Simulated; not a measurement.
# ErCl6LiCs2, PBE: a self-consistent calculation at fixed positions

Program: an electronic-structure code (development build), plane waves with its own PAW datasets. The cell is a known structure type with other elements put in, at an estimated volume. It was generated, and needn't be a real material.

## Input

Lengths are in Å, energies in eV and positions fractional. Keys for the starting density, mixing and convergence are left out.

```yaml
crystal:
  lattice:
    - [0.0, 5.23192185, 5.23192185]
    - [5.23192185, 0.0, 5.23192185]
    - [5.23192185, 5.23192185, 0.0]
  atoms:
    - { symbol: Er, position: [0.0, 0.0, 0.0] }
    - { symbol: Cl, position: [0.74954, 0.25046, 0.25046] }
    - { symbol: Cl, position: [0.25046, 0.74954, 0.25046] }
    - { symbol: Cl, position: [0.25046, 0.74954, 0.74954] }
    - { symbol: Cl, position: [0.74954, 0.25046, 0.74954] }
    - { symbol: Cl, position: [0.25046, 0.25046, 0.74954] }
    - { symbol: Cl, position: [0.74954, 0.74954, 0.25046] }
    - { symbol: Li, position: [0.5, 0.5, 0.5] }
    - { symbol: Cs, position: [0.25, 0.25, 0.25] }
    - { symbol: Cs, position: [0.75, 0.75, 0.75] }
kpoints:
  mp_grid: { grid: [3, 3, 3], shift: [0.0, 0.0, 0.0] }
magnetization:
  spin_polarized: true
scf:
  occupations: { method: fermi_dirac }
hamiltonian:
  pseudopotentials: { kind: paw }
  xc: pbe
basis:
  ecutwfc: 420
```

## Result

- Free energy: -30131.2482 eV per cell, -3013.1248 eV per atom (its zero depends on the PAW datasets)
- Energy extrapolated to zero smearing: -30131.2378 eV per cell
- Valence electrons: 85
- k-points at the start of the run: 14 (the crystal's symmetry wasn't imposed)
- Spin: collinear
- Total spin moment of the cell: about 3.0 μB

Electrons near each atom are the smooth valence density's integral over a sphere (radii in Å: Er 1.40, Cl 1.28, Li 1.40, Cs 1.40). The spheres may overlap, only waves up to 11 Å⁻¹ are summed, and the values aren't ionic charges. The spin moments are the program's own, from other spheres that don't overlap.

| Atom | Electrons | Spin moment, μB |
|---|---|---|
| Er 1 | 19.84 | 2.85 |
| Cl 2 | 6.24 | 0.02 |
| Cl 3 | 6.24 | 0.02 |
| Cl 4 | 6.24 | 0.02 |
| Cl 5 | 6.24 | 0.02 |
| Cl 6 | 6.24 | 0.02 |
| Cl 7 | 6.24 | 0.02 |
| Li 8 | 2.52 | 0.00 |
| Cs 9 | 6.68 | 0.00 |
| Cs 10 | 6.68 | 0.00 |

Long-wave Fourier components of the smooth valence density, as its integral over the cell times exp(-iG·r), in electrons:

| h k l | d, Å | Re | Im |
|---|---|---|---|
| 0 0 1 | 6.041 | 16.6 | 0.00 |
| 0 1 0 | 6.041 | 16.6 | 0.00 |
| 1 0 0 | 6.041 | 16.6 | 0.00 |
| 1 1 1 | 6.041 | 16.6 | 0.00 |
| 0 1 1 | 5.232 | 20.1 | 0.00 |
| 1 0 1 | 5.232 | 20.1 | 0.00 |
| 1 1 0 | 5.232 | 20.1 | 0.00 |
| 1 2 1 | 3.700 | 17.5 | 0.00 |
| 2 1 1 | 3.700 | 17.5 | 0.00 |
| 0 1 -1 | 3.700 | 17.5 | 0.00 |
| 1 0 -1 | 3.700 | 17.5 | 0.00 |
| 1 1 2 | 3.700 | 17.5 | 0.00 |
| 1 -1 0 | 3.700 | 17.5 | 0.00 |
| 1 1 -1 | 3.155 | 13.0 | 0.00 |

This state isn't known to be the ground state. An open f shell has many self-consistent states, and a run often ends in a higher one.
